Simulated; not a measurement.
# Bi2O4Cl, BLYP: a self-consistent calculation at fixed positions

Program: an electronic-structure code (development build), plane waves with its own PAW datasets. The cell is a crystal's, with a point defect. It was generated, and needn't be a real material.

## Input

Lengths are in Å, energies in eV and positions fractional. Keys for the starting density, mixing and convergence are left out.

```yaml
crystal:
  lattice:
    - [3.892094, -0.005448, 0.005748]
    - [-0.005448, 3.733733, 0.067442]
    - [0.013232, 0.155249, 8.663436]
  atoms:
    - { symbol: Bi, position: [0.47469, 0.546498, 0.71604] }
    - { symbol: Bi, position: [0.493224, 0.513878, 0.279102] }
    - { symbol: O, position: [0.492775, 0.008985, 0.846556] }
    - { symbol: O, position: [0.984747, 0.535344, 0.847809] }
    - { symbol: O, position: [0.493228, 0.010857, 0.150494] }
    - { symbol: O, position: [0.97571, 0.518723, 0.15122] }
    - { symbol: Cl, position: [0.013318, 0.009043, 0.493335] }
kpoints:
  mp_grid: { grid: [5, 5, 2], shift: [0.5, 0.5, 0.0] }
magnetization:
  spin_polarized: false
scf:
  occupations: { method: fermi_dirac, width: 0.1191 }
  lower_state_search: "off"
hamiltonian:
  pseudopotentials: { kind: paw }
  xc: blyp
basis:
  ecutwfc: 420
```

## Result

- Free energy: -28204.7552 eV per cell, -4029.2507 eV per atom (its zero depends on the PAW datasets)
- Energy extrapolated to zero smearing: -28204.6076 eV per cell
- Valence electrons: 61
- k-points at the start of the run: 26
- Spin: not polarised

Electrons near each atom are the smooth valence density's integral over a sphere (radii in Å: Bi 1.40, O 0.95, Cl 1.28). The spheres may overlap, only waves up to 11 Å⁻¹ are summed, and the values aren't ionic charges.

| Atom | Electrons |
|---|---|
| Bi 1 | 12.77 |
| Bi 2 | 12.78 |
| O 3 | 5.47 |
| O 4 | 5.40 |
| O 5 | 5.47 |
| O 6 | 5.42 |
| Cl 7 | 6.22 |

Long-wave Fourier components of the smooth valence density, as its integral over the cell times exp(-iG·r), in electrons:

| h k l | d, Å | Re | Im |
|---|---|---|---|
| 0 0 1 | 8.659 | 1.80 | -0.27 |
| 0 0 2 | 4.330 | -21.0 | -0.25 |
| 1 0 0 | 3.892 | -14.7 | -1.55 |
| 0 1 0 | 3.732 | -13.7 | 4.31 |
| 1 0 1 | 3.554 | 0.62 | 1.18 |
| 1 0 -1 | 3.546 | -1.84 | 1.24 |
| 0 1 1 | 3.473 | -2.72 | 0.43 |
| 0 1 -1 | 3.383 | 1.70 | -0.20 |
| 1 0 2 | 2.899 | 17.1 | 1.60 |
| 1 0 -2 | 2.890 | 17.3 | 0.14 |
| 0 0 3 | 2.886 | -11.2 | -0.33 |
| 0 1 2 | 2.878 | 17.0 | -2.43 |
| 0 1 -2 | 2.778 | 15.8 | -3.52 |
| 1 -1 0 | 2.698 | 0.27 | 0.61 |

This state isn't known to be the ground state.
